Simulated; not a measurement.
# O2CrLi, B3LYP: a self-consistent calculation at fixed positions

Program: an electronic-structure code (development build), plane waves with its own PAW datasets. The cell is a known structure type with other elements put in, at an estimated volume. It was generated, and needn't be a real material.

## Input

Lengths are in Å, energies in eV and positions fractional. Keys for the starting density, mixing and convergence are left out.

```yaml
crystal:
  lattice:
    - [1.434094, 2.483918, 0.0]
    - [-1.434094, 2.483918, 0.0]
    - [0.0, -1.655945, 4.772842]
  atoms:
    - { symbol: O, position: [0.2268, 0.2268, 0.6804] }
    - { symbol: O, position: [0.7732, 0.7732, 0.3196] }
    - { symbol: Cr, position: [0.0, 0.0, 0.0], spin: 3.0 }
    - { symbol: Li, position: [0.5, 0.5, 0.5] }
kpoints:
  mp_grid: { grid: [7, 7, 4], shift: [0, 0, 0] }
magnetization:
  spin_polarized: true
scf:
  occupations: { method: fermi_dirac }
hamiltonian:
  pseudopotentials: { kind: paw }
  xc: b3lyp
basis:
  ecutwfc: 420
```

## Result

- Free energy: -4727.9997 eV per cell, -1181.9999 eV per atom (its zero depends on the PAW datasets)
- Energy extrapolated to zero smearing: -4727.9997 eV per cell
- Valence electrons: 29
- k-points at the start of the run: 60
- Spin: collinear
- Total spin moment of the cell: about 3.0 μB

Electrons near each atom are the smooth valence density's integral over a sphere (radii in Å: O 0.95, Cr 1.40, Li 1.40). The spheres may overlap, only waves up to 11 Å⁻¹ are summed, and the values aren't ionic charges. The spin moments are the program's own, from other spheres that don't overlap.

| Atom | Electrons | Spin moment, μB |
|---|---|---|
| O 1 | 5.66 | -0.02 |
| O 2 | 5.66 | -0.02 |
| Cr 3 | 13.06 | 2.71 |
| Li 4 | 5.31 | 0.00 |

Long-wave Fourier components of the smooth valence density, as its integral over the cell times exp(-iG·r), in electrons:

| h k l | d, Å | Re | Im |
|---|---|---|---|
| 0 0 1 | 4.773 | 4.49 | 0.00 |
| 0 1 0 | 2.447 | 7.38 | 0.00 |
| 1 0 0 | 2.447 | 7.38 | 0.00 |
| 1 1 -1 | 2.447 | 7.38 | 0.00 |
| 0 0 2 | 2.386 | 4.68 | 0.00 |
| 0 1 -1 | 2.347 | 2.36 | 0.00 |
| 1 1 0 | 2.347 | 2.36 | 0.00 |
| 1 0 -1 | 2.347 | 2.36 | 0.00 |
| 1 0 1 | 2.041 | 13.5 | 0.00 |
| 1 1 -2 | 2.041 | 13.5 | 0.00 |
| 0 1 1 | 2.041 | 13.5 | 0.00 |
| 1 1 1 | 1.876 | 8.38 | 0.00 |
| 0 1 -2 | 1.876 | 8.38 | 0.00 |
| 1 0 -2 | 1.876 | 8.38 | 0.00 |

This state isn't known to be the ground state. A hybrid can settle in a wrong state on a partly filled d or f shell, so these values are doubtful.
